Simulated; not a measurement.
# BaMg2Si2, PBEsol: a self-consistent calculation at fixed positions

Program: an electronic-structure code (development build), plane waves with its own PAW datasets. The cell is strained, with displaced atoms. It was generated, and needn't be a real material.

## Input

Lengths are in Å, energies in eV and positions fractional. Keys for the starting density, mixing and convergence are left out.

```yaml
crystal:
  lattice:
    - [-0.001434, 4.701824, 0.033206]
    - [4.672152, -0.001434, 0.007781]
    - [2.326081, 2.310597, -5.579694]
  atoms:
    - { symbol: Ba, position: [0.990781, 0.959735, 0.044503] }
    - { symbol: Mg, position: [0.745628, 0.240236, 0.485026] }
    - { symbol: Mg, position: [0.226622, 0.729729, 0.47457] }
    - { symbol: Si, position: [0.387885, 0.396209, 0.218863] }
    - { symbol: Si, position: [0.530343, 0.605488, 0.779906] }
kpoints:
  mp_grid: { grid: [4, 4, 3], shift: [0.5, 0.5, 0.5] }
magnetization:
  spin_polarized: false
scf:
  occupations: { method: fermi_dirac, width: 0.0265 }
  lower_state_search: "off"
hamiltonian:
  pseudopotentials: { kind: paw }
  xc: pbesol
basis:
  ecutwfc: 420
```

## Result

- Free energy: -10931.0765 eV per cell, -2186.2153 eV per atom (its zero depends on the PAW datasets)
- Energy extrapolated to zero smearing: -10931.0765 eV per cell
- Valence electrons: 38
- k-points at the start of the run: 24
- Spin: not polarised

Electrons near each atom are the smooth valence density's integral over a sphere (radii in Å: Ba 1.40, Mg 1.40, Si 1.40). The spheres may overlap, only waves up to 11 Å⁻¹ are summed, and the values aren't ionic charges.

| Atom | Electrons |
|---|---|
| Ba 1 | 7.41 |
| Mg 2 | 8.94 |
| Mg 3 | 8.98 |
| Si 4 | 3.26 |
| Si 5 | 3.15 |

Long-wave Fourier components of the smooth valence density, as the integral over the cell of the density times exp(-iG·r), in electrons:

| h k l | d, Å | Re | Im |
|---|---|---|---|
| 0 0 1 | 5.600 | -9.55 | -4.14 |
| 1 0 0 | 4.357 | 2.70 | -0.65 |
| 0 1 0 | 4.317 | 1.38 | 1.40 |
| 1 0 1 | 4.313 | 1.48 | -2.28 |
| 0 1 1 | 4.307 | 3.33 | 0.10 |
| 1 -1 0 | 3.315 | -8.28 | 0.03 |
| 1 1 1 | 3.313 | -7.43 | -3.68 |
| 1 0 -1 | 2.944 | 3.33 | 1.25 |
| 0 1 -1 | 2.921 | 3.81 | 1.59 |
| 0 1 2 | 2.912 | 2.91 | -1.44 |
| 1 0 2 | 2.904 | 5.88 | -0.52 |
| 1 1 0 | 2.867 | 17.3 | 3.70 |
| 1 -1 -1 | 2.862 | 17.5 | -1.35 |
| 1 -1 1 | 2.843 | 16.3 | 0.22 |

This state isn't known to be the ground state.
